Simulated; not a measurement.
# Bi2Tl2Cl8, PBEsol with spin-orbit coupling: a self-consistent calculation at fixed positions

Program: an electronic-structure code (development build), plane waves with its own PAW datasets. The cell is a known structure type with other elements put in, at an estimated volume. It was generated, and needn't be a real material.

## Input

Lengths are in Å, energies in eV and positions fractional. Keys for the starting density, mixing and convergence are left out.

```yaml
crystal:
  lattice:
    - [0.0, 5.96625, 0.0]
    - [6.298107, -2.983125, 0.0]
    - [2.076839, 0.0, -9.695817]
  atoms:
    - { symbol: Bi, position: [0.0, 0.5, 0.5] }
    - { symbol: Bi, position: [0.5, 0.5, 0.0] }
    - { symbol: Tl, position: [0.226, 0.0, 0.75] }
    - { symbol: Tl, position: [0.774, 0.0, 0.25] }
    - { symbol: Cl, position: [0.7956, 0.124, 0.57] }
    - { symbol: Cl, position: [0.6716, 0.876, 0.93] }
    - { symbol: Cl, position: [0.2044, 0.876, 0.43] }
    - { symbol: Cl, position: [0.3284, 0.124, 0.07] }
    - { symbol: Cl, position: [0.7211, 0.5388, 0.645] }
    - { symbol: Cl, position: [0.1823, 0.4612, 0.855] }
    - { symbol: Cl, position: [0.2789, 0.4612, 0.355] }
    - { symbol: Cl, position: [0.8177, 0.5388, 0.145] }
kpoints:
  mp_grid: { grid: [4, 3, 2], shift: [0.0, 0.5, 0.5] }
magnetization:
  noncollinear: true
  spin_orbit: true
scf:
  occupations: { method: gaussian, width: 0.2535 }
hamiltonian:
  pseudopotentials: { kind: paw_fr }
  xc: pbesol
basis:
  ecutwfc: 420
```

## Result

- Free energy: -55717.1594 eV per cell, -4643.0966 eV per atom (its zero depends on the PAW datasets)
- Energy extrapolated to zero smearing: -55717.1360 eV per cell
- Valence electrons: 112
- k-points at the start of the run: 12
- Spin: spinor wavefunctions, with every site's spin moment under 0.01 μB

Electrons near each atom are the smooth valence density's integral over a sphere (radii in Å: Bi 1.40, Tl 1.40, Cl 1.28). The spheres may overlap, only waves up to 11 Å⁻¹ are summed, and the values aren't ionic charges.

| Atom | Electrons |
|---|---|
| Bi 1 | 13.15 |
| Bi 2 | 13.15 |
| Tl 3 | 11.07 |
| Tl 4 | 11.07 |
| Cl 5 | 6.28 |
| Cl 6 | 6.28 |
| Cl 7 | 6.28 |
| Cl 8 | 6.28 |
| Cl 9 | 6.28 |
| Cl 10 | 6.28 |
| Cl 11 | 6.28 |
| Cl 12 | 6.28 |

Long-wave Fourier components of the smooth valence density, as its integral over the cell times exp(-iG·r), in electrons:

| h k l | d, Å | Re | Im |
|---|---|---|---|
| 0 1 0 | 6.158 | -9.31 | 0.00 |
| 1 0 0 | 5.370 | 3.56 | 0.00 |
| 1 -1 0 | 5.370 | 3.56 | 0.00 |
| 1 0 1 | 4.890 | -15.7 | 0.00 |
| 1 -1 -1 | 4.890 | 15.7 | 0.00 |
| 0 0 2 | 4.848 | 11.3 | 0.00 |
| 1 0 -1 | 4.525 | -34.8 | 0.00 |
| 1 -1 1 | 4.525 | 34.8 | 0.00 |
| 0 1 2 | 4.269 | -31.3 | 0.00 |
| 1 0 2 | 3.774 | 13.5 | 0.00 |
| 1 -1 -2 | 3.774 | 13.5 | 0.00 |
| 0 1 -2 | 3.472 | -16.9 | 0.00 |
| 1 0 -2 | 3.445 | -19.8 | 0.00 |
| 1 -1 2 | 3.445 | -19.8 | 0.00 |

This state isn't known to be the ground state.
